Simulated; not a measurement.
# Al2Ce6, PBE: a self-consistent calculation at fixed positions

Program: an electronic-structure code (development build), plane waves with its own PAW datasets. The cell matches entry 1540060 of the Crystallography Open Database, at 1.014 times its volume per atom.

## Input

Lengths are in Å, energies in eV and positions fractional. Keys for the starting density, mixing and convergence are left out.

```yaml
crystal:
  lattice:
    - [7.07502301, 0.0, 0.0]
    - [-3.53751151, 6.12715276, 0.0]
    - [0.0, 0.0, 5.47578453]
  atoms:
    - { symbol: Al, position: [0.3333, 0.6667, 0.25] }
    - { symbol: Al, position: [0.6666, 0.3333, 0.75] }
    - { symbol: Ce, position: [0.8238, 0.6476, 0.25] }
    - { symbol: Ce, position: [0.1762, 0.8238, 0.75] }
    - { symbol: Ce, position: [0.3524, 0.1762, 0.25] }
    - { symbol: Ce, position: [0.1762, 0.3524, 0.75] }
    - { symbol: Ce, position: [0.8238, 0.1762, 0.25] }
    - { symbol: Ce, position: [0.6476, 0.8238, 0.75] }
kpoints:
  mp_grid: { grid: [3, 3, 4], shift: [0.0, 0.0, 0.0] }
magnetization:
  spin_polarized: true
scf:
  occupations: { method: fermi_dirac }
hamiltonian:
  pseudopotentials: { kind: paw }
  xc: pbe
basis:
  ecutwfc: 420
```

## Result

- Free energy: -40529.7326 eV per cell, -5066.2166 eV per atom (its zero depends on the PAW datasets)
- Energy extrapolated to zero smearing: -40529.1903 eV per cell
- Valence electrons: 78
- k-points at the start of the run: 12
- Spin: collinear
- Total spin moment of the cell: about 6.1 μB

Electrons near each atom are the smooth valence density's integral over a sphere (radii in Å: Al 1.40, Ce 1.40). The spheres may overlap, only waves up to 11 Å⁻¹ are summed, and the values aren't ionic charges. The spin moments are the program's own, from other spheres that don't overlap.

| Atom | Electrons | Spin moment, μB |
|---|---|---|
| Al 1 | 1.91 | -0.03 |
| Al 2 | 1.91 | -0.03 |
| Ce 3 | 9.40 | 0.87 |
| Ce 4 | 9.40 | 0.87 |
| Ce 5 | 9.40 | 0.87 |
| Ce 6 | 9.40 | 0.87 |
| Ce 7 | 9.40 | 0.87 |
| Ce 8 | 9.40 | 0.87 |

Long-wave Fourier components of the smooth valence density, as its integral over the cell times exp(-iG·r), in electrons:

| h k l | d, Å | Re | Im |
|---|---|---|---|
| 0 1 0 | 6.127 | 3.32 | 0.00 |
| 1 0 0 | 6.127 | 3.32 | 0.00 |
| 1 -1 0 | 6.127 | 3.32 | 0.00 |
| 0 1 1 | 4.083 | -11.4 | 0.00 |
| 0 1 -1 | 4.083 | 11.4 | 0.00 |
| 1 0 1 | 4.083 | 11.4 | 0.00 |
| 1 0 -1 | 4.083 | -11.4 | 0.00 |
| 1 -1 1 | 4.083 | -11.4 | 0.00 |
| 1 -1 -1 | 4.083 | 11.4 | 0.00 |
| 1 1 0 | 3.538 | -9.32 | 0.00 |
| 1 -2 0 | 3.538 | -9.32 | 0.00 |
| 2 -1 0 | 3.538 | -9.32 | 0.00 |
| 0 2 0 | 3.064 | -14.4 | 0.00 |
| 2 0 0 | 3.064 | -14.4 | 0.00 |

This state isn't known to be the ground state. An open f shell has many self-consistent states, and a run often ends in a higher one.
